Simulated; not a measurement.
# KTbS2, LDA: a self-consistent calculation at fixed positions

Program: an electronic-structure code (development build), plane waves with its own PAW datasets. The cell is strained, with displaced atoms. It was generated, and needn't be a real material.

## Input

Lengths are in Å, energies in eV and positions fractional. Keys for the starting density, mixing and convergence are left out.

```yaml
crystal:
  lattice:
    - [4.066036, 0.070453, 0.007426]
    - [-1.972004, 3.592627, 0.006362]
    - [-1.999312, 1.195001, 7.225684]
  atoms:
    - { symbol: K, position: [0.993863, 0.012606, 0.980201] }
    - { symbol: Tb, position: [0.523123, 0.526604, 0.490635] }
    - { symbol: S, position: [0.205666, 0.727204, 0.698129] }
    - { symbol: S, position: [0.773959, 0.241122, 0.307035] }
kpoints:
  mp_grid: { grid: [5, 5, 3], shift: [0.5, 0.5, 0.0] }
magnetization:
  spin_polarized: false
scf:
  occupations: { method: gaussian, width: 0.0321 }
  lower_state_search: "off"
hamiltonian:
  pseudopotentials: { kind: paw }
  xc: lda
basis:
  ecutwfc: 420
```

## Result

- Free energy: -12970.8343 eV per cell, -3242.7086 eV per atom (its zero depends on the PAW datasets)
- Energy extrapolated to zero smearing: -12970.8159 eV per cell
- Valence electrons: 40
- k-points at the start of the run: 38
- Spin: not polarised

Electrons near each atom are the smooth valence density's integral over a sphere (radii in Å: K 1.40, Tb 1.40, S 1.32). The spheres may overlap, only waves up to 11 Å⁻¹ are summed, and the values aren't ionic charges.

| Atom | Electrons |
|---|---|
| K 1 | 7.85 |
| Tb 2 | 16.87 |
| S 3 | 5.30 |
| S 4 | 5.32 |

Long-wave Fourier components of the smooth valence density, as its integral over the cell times exp(-iG·r), in electrons:

| h k l | d, Å | Re | Im |
|---|---|---|---|
| 0 0 1 | 7.226 | -12.8 | 0.04 |
| 0 0 2 | 3.613 | 13.3 | 3.17 |
| 0 1 0 | 3.573 | -7.39 | 1.70 |
| 1 0 0 | 3.553 | -5.61 | 2.21 |
| 1 -1 -1 | 3.450 | -5.94 | 0.42 |
| 0 1 1 | 3.445 | 12.3 | -1.65 |
| 1 0 -1 | 3.409 | 11.6 | -3.60 |
| 1 -1 0 | 3.327 | 11.8 | 1.14 |
| 0 1 -1 | 3.006 | 21.4 | -3.02 |
| 1 0 1 | 3.006 | 21.1 | 0.03 |
| 1 -1 -2 | 2.937 | 20.7 | -1.74 |
| 0 1 2 | 2.789 | -3.26 | 1.56 |
| 1 0 -2 | 2.761 | -3.91 | 2.09 |
| 1 -1 1 | 2.721 | -4.12 | 0.11 |

This state isn't known to be the ground state.
